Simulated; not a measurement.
# HfF6Rb2, PBE: a self-consistent calculation at fixed positions

Program: an electronic-structure code (development build), plane waves with its own PAW datasets. The cell matches entry 1534288 of the Crystallography Open Database, at 0.987 times its volume per atom.

## Input

Lengths are in Å, energies in eV and positions fractional. Keys for the starting density, mixing and convergence are left out.

```yaml
crystal:
  lattice:
    - [6.106579, 0.0, 0.0]
    - [-3.053289, 5.288452, 0.0]
    - [0.0, 0.0, 4.793475]
  atoms:
    - { symbol: Hf, position: [0.0, 0.0, 0.0] }
    - { symbol: F, position: [0.167, 0.833, 0.206] }
    - { symbol: F, position: [0.167, 0.334, 0.206] }
    - { symbol: F, position: [0.666, 0.833, 0.206] }
    - { symbol: F, position: [0.833, 0.167, 0.794] }
    - { symbol: F, position: [0.334, 0.167, 0.794] }
    - { symbol: F, position: [0.833, 0.666, 0.794] }
    - { symbol: Rb, position: [0.3333, 0.6667, 0.691] }
    - { symbol: Rb, position: [0.6667, 0.3333, 0.309] }
kpoints:
  mp_grid: { grid: [4, 4, 4], shift: [0.0, 0.0, 0.0] }
magnetization:
  spin_polarized: false
scf:
  occupations: { method: fermi_dirac, width: 0.0163 }
  lower_state_search: "off"
hamiltonian:
  pseudopotentials: { kind: paw }
  xc: pbe
basis:
  ecutwfc: 420
```

## Result

- Free energy: -27120.0750 eV per cell, -3013.3417 eV per atom (its zero depends on the PAW datasets)
- Energy extrapolated to zero smearing: -27120.0750 eV per cell
- Valence electrons: 86
- k-points at the start of the run: 24
- Spin: not polarised

Electrons near each atom are the smooth valence density's integral over a sphere (radii in Å: Hf 1.40, F 0.96, Rb 1.40). The spheres may overlap, only waves up to 11 Å⁻¹ are summed, and the values aren't ionic charges.

| Atom | Electrons |
|---|---|
| Hf 1 | 24.43 |
| F 2 | 6.73 |
| F 3 | 6.73 |
| F 4 | 6.73 |
| F 5 | 6.73 |
| F 6 | 6.73 |
| F 7 | 6.73 |
| Rb 8 | 7.45 |
| Rb 9 | 7.45 |

Long-wave Fourier components of the smooth valence density, as its integral over the cell times exp(-iG·r), in electrons:

| h k l | d, Å | Re | Im |
|---|---|---|---|
| 1 0 0 | 5.288 | 21.8 | 0.00 |
| 0 1 0 | 5.288 | 21.8 | 0.00 |
| 1 -1 0 | 5.288 | 21.8 | 0.00 |
| 0 0 1 | 4.793 | 27.4 | 0.00 |
| 1 0 1 | 3.552 | 20.6 | 0.00 |
| 1 0 -1 | 3.552 | 24.3 | 0.00 |
| 0 1 1 | 3.552 | 24.3 | 0.00 |
| 0 1 -1 | 3.552 | 20.6 | 0.00 |
| 1 -1 1 | 3.552 | 24.3 | 0.00 |
| 1 -1 -1 | 3.552 | 20.6 | 0.00 |
| 1 1 0 | 3.053 | 14.8 | 0.00 |
| 1 -2 0 | 3.053 | 14.8 | 0.00 |
| 2 -1 0 | 3.053 | 14.8 | 0.00 |
| 2 0 0 | 2.644 | -3.01 | 0.00 |

This state isn't known to be the ground state.
